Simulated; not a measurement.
# NYb, B3LYP: a self-consistent calculation at fixed positions

Program: an electronic-structure code (development build), plane waves with its own PAW datasets. The cell is a known structure type with other elements put in, at an estimated volume. It was generated, and needn't be a real material.

## Input

Lengths are in Å, energies in eV and positions fractional. Keys for the starting density, mixing and convergence are left out.

```yaml
crystal:
  lattice:
    - [0.0, 2.333446, 2.333446]
    - [2.333446, 0.0, 2.333446]
    - [2.333446, 2.333446, 0.0]
  atoms:
    - { symbol: "N", position: [0.0, 0.0, 0.0] }
    - { symbol: Yb, position: [0.5, 0.5, 0.5] }
kpoints:
  mp_grid: { grid: [4, 4, 4], shift: [0, 0, 0] }
magnetization:
  spin_polarized: false
scf:
  occupations: { method: fermi_dirac }
hamiltonian:
  pseudopotentials: { kind: paw }
  xc: b3lyp
basis:
  ecutwfc: 420
```

## Result

The hybrid ran on the mesh above. Its free energy and density were then corrected to a 7×7×7 mesh, by adding the change that a BLYP run showed between the two meshes.

- Free energy: -14193.2372 eV per cell, -7096.6186 eV per atom (its zero depends on the PAW datasets)
- Valence electrons: 29
- Spin: not polarised

Electrons near each atom are the smooth valence density's integral over a sphere (radii in Å: N 1.02, Yb 1.40). The spheres may overlap, only waves up to 11 Å⁻¹ are summed, and the values aren't ionic charges.

| Atom | Electrons |
|---|---|
| N 1 | 4.94 |
| Yb 2 | 22.41 |

Long-wave Fourier components of the smooth valence density, as its integral over the cell times exp(-iG·r), in electrons:

| h k l | d, Å | Re | Im |
|---|---|---|---|
| 0 0 1 | 2.694 | -12.2 | 0.00 |
| 0 1 0 | 2.694 | -12.2 | 0.00 |
| 1 0 0 | 2.694 | -12.1 | 0.00 |
| 1 1 1 | 2.694 | -12.2 | 0.00 |
| 0 1 1 | 2.333 | 16.5 | 0.00 |
| 1 0 1 | 2.333 | 16.5 | 0.00 |
| 1 1 0 | 2.333 | 16.5 | 0.00 |
| 0 1 -1 | 1.650 | 10.6 | 0.00 |
| 1 0 -1 | 1.650 | 10.6 | 0.00 |
| 1 1 2 | 1.650 | 10.6 | 0.00 |
| 1 2 1 | 1.650 | 10.6 | 0.00 |
| 1 -1 0 | 1.650 | 10.6 | 0.00 |
| 2 1 1 | 1.650 | 10.6 | 0.00 |
| 0 1 2 | 1.407 | -6.23 | 0.00 |

A later search on this cell and these settings reached a state 10 meV per atom lower, so the state above isn't the ground state.
